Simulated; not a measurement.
# Pb3S4, PBE: a self-consistent calculation at fixed positions

Program: an electronic-structure code (development build), plane waves with its own PAW datasets. The cell is a crystal's, with a point defect. It was generated, and needn't be a real material.

## Input

Lengths are in Å, energies in eV and positions fractional. Keys for the starting density, mixing and convergence are left out.

```yaml
crystal:
  lattice:
    - [-3.007514, 0.077945, 2.941577]
    - [3.076296, -5.894484, 2.854468]
    - [2.830289, 5.804367, 2.920243]
  atoms:
    - { symbol: Pb, position: [0.923681, 0.988417, 0.961969] }
    - { symbol: Pb, position: [0.000607, 0.470291, 0.515803] }
    - { symbol: Pb, position: [0.539409, 0.99536, 0.528818] }
    - { symbol: S, position: [0.028278, 0.222168, 0.768666] }
    - { symbol: S, position: [0.008097, 0.776879, 0.207572] }
    - { symbol: S, position: [0.556271, 0.185159, 0.189364] }
    - { symbol: S, position: [0.479444, 0.759557, 0.755455] }
kpoints:
  mp_grid: { grid: [4, 3, 3], shift: [0.5, 0.5, 0.5] }
magnetization:
  spin_polarized: false
scf:
  occupations: { method: fermi_dirac }
  lower_state_search: "off"
hamiltonian:
  pseudopotentials: { kind: paw }
  xc: pbe
basis:
  ecutwfc: 420
```

## Result

- Free energy: -39327.5360 eV per cell, -5618.2194 eV per atom (its zero depends on the PAW datasets)
- Energy extrapolated to zero smearing: -39327.4513 eV per cell
- Valence electrons: 66
- k-points at the start of the run: 18
- Spin: not polarised

Electrons near each atom are the smooth valence density's integral over a sphere (radii in Å: Pb 1.40, S 1.32). The spheres may overlap, only waves up to 11 Å⁻¹ are summed, and the values aren't ionic charges.

| Atom | Electrons |
|---|---|
| Pb 1 | 12.12 |
| Pb 2 | 11.77 |
| Pb 3 | 11.89 |
| S 4 | 5.24 |
| S 5 | 5.07 |
| S 6 | 5.29 |
| S 7 | 5.28 |

Long-wave Fourier components of the smooth valence density, as its integral over the cell times exp(-iG·r), in electrons:

| h k l | d, Å | Re | Im |
|---|---|---|---|
| 0 1 0 | 6.813 | 16.3 | -0.55 |
| 0 0 1 | 6.678 | -7.83 | 6.51 |
| 0 1 -1 | 5.845 | 11.5 | -0.40 |
| 1 0 0 | 4.204 | 9.01 | 6.85 |
| 0 1 1 | 4.128 | 10.2 | 3.42 |
| 1 -1 0 | 3.642 | -10.5 | 8.26 |
| 1 0 1 | 3.563 | 7.75 | 2.98 |
| 0 2 -1 | 3.553 | -9.22 | -6.14 |
| 1 0 -1 | 3.552 | 6.39 | 1.25 |
| 1 1 0 | 3.516 | -8.65 | 4.63 |
| 0 1 -2 | 3.496 | 5.48 | -3.05 |
| 1 -1 1 | 3.474 | 10.3 | -0.10 |
| 0 2 0 | 3.406 | 13.2 | 2.76 |
| 1 1 -1 | 3.354 | 12.1 | 6.36 |

This state isn't known to be the ground state.
